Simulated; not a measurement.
# Fe2K2S4, PBE: a self-consistent calculation at fixed positions

Program: an electronic-structure code (development build), plane waves with its own PAW datasets. The cell matches entry 1008695 of the Crystallography Open Database, at 0.996 times its volume per atom.

## Input

Lengths are in Å, energies in eV and positions fractional. Keys for the starting density, mixing and convergence are left out.

```yaml
crystal:
  lattice:
    - [3.536207, 5.656833, 0.0]
    - [3.536207, -5.656833, 0.0]
    - [2.125589, 0.0, -4.959368]
  atoms:
    - { symbol: Fe, position: [0.002, 0.998, 0.75] }
    - { symbol: Fe, position: [0.998, 0.002, 0.25] }
    - { symbol: K, position: [0.359, 0.641, 0.75] }
    - { symbol: K, position: [0.641, 0.359, 0.25] }
    - { symbol: S, position: [0.295, 0.077, 0.877] }
    - { symbol: S, position: [0.923, 0.705, 0.623] }
    - { symbol: S, position: [0.705, 0.923, 0.123] }
    - { symbol: S, position: [0.077, 0.295, 0.377] }
kpoints:
  mp_grid: { grid: [3, 3, 4], shift: [0.0, 0.0, 0.0] }
magnetization:
  spin_polarized: false
scf:
  occupations: { method: fermi_dirac }
  lower_state_search: "off"
hamiltonian:
  pseudopotentials: { kind: paw }
  xc: pbe
basis:
  ecutwfc: 420
```

## Result

- Free energy: -15650.3758 eV per cell, -1956.2970 eV per atom (its zero depends on the PAW datasets)
- Energy extrapolated to zero smearing: -15650.2408 eV per cell
- Valence electrons: 74
- k-points at the start of the run: 14
- Spin: not polarised

Electrons near each atom are the smooth valence density's integral over a sphere (radii in Å: Fe 1.40, K 1.40, S 1.32). The spheres may overlap, only waves up to 11 Å⁻¹ are summed, and the values aren't ionic charges.

| Atom | Electrons |
|---|---|
| Fe 1 | 16.25 |
| Fe 2 | 16.25 |
| K 3 | 7.82 |
| K 4 | 7.82 |
| S 5 | 5.42 |
| S 6 | 5.42 |
| S 7 | 5.42 |
| S 8 | 5.42 |

Long-wave Fourier components of the smooth valence density, as its integral over the cell times exp(-iG·r), in electrons:

| h k l | d, Å | Re | Im |
|---|---|---|---|
| 1 -1 0 | 5.657 | 29.6 | 0.00 |
| 0 1 0 | 5.636 | 25.3 | 0.00 |
| 1 0 0 | 5.636 | 25.3 | 0.00 |
| 0 1 1 | 4.579 | -6.48 | 0.00 |
| 1 0 1 | 4.579 | 6.48 | 0.00 |
| 1 -1 1 | 3.729 | -1.26 | 0.00 |
| 1 -1 -1 | 3.729 | 1.26 | 0.00 |
| 1 -2 0 | 3.262 | 31.1 | 0.00 |
| 2 -1 0 | 3.262 | 31.1 | 0.00 |
| 1 1 0 | 3.250 | 26.3 | 0.00 |
| 0 1 -1 | 3.218 | 15.5 | 0.00 |
| 1 0 -1 | 3.218 | -15.5 | 0.00 |
| 1 -2 -1 | 3.012 | -2.08 | 0.00 |
| 2 -1 1 | 3.012 | 2.08 | 0.00 |

This state isn't known to be the ground state.
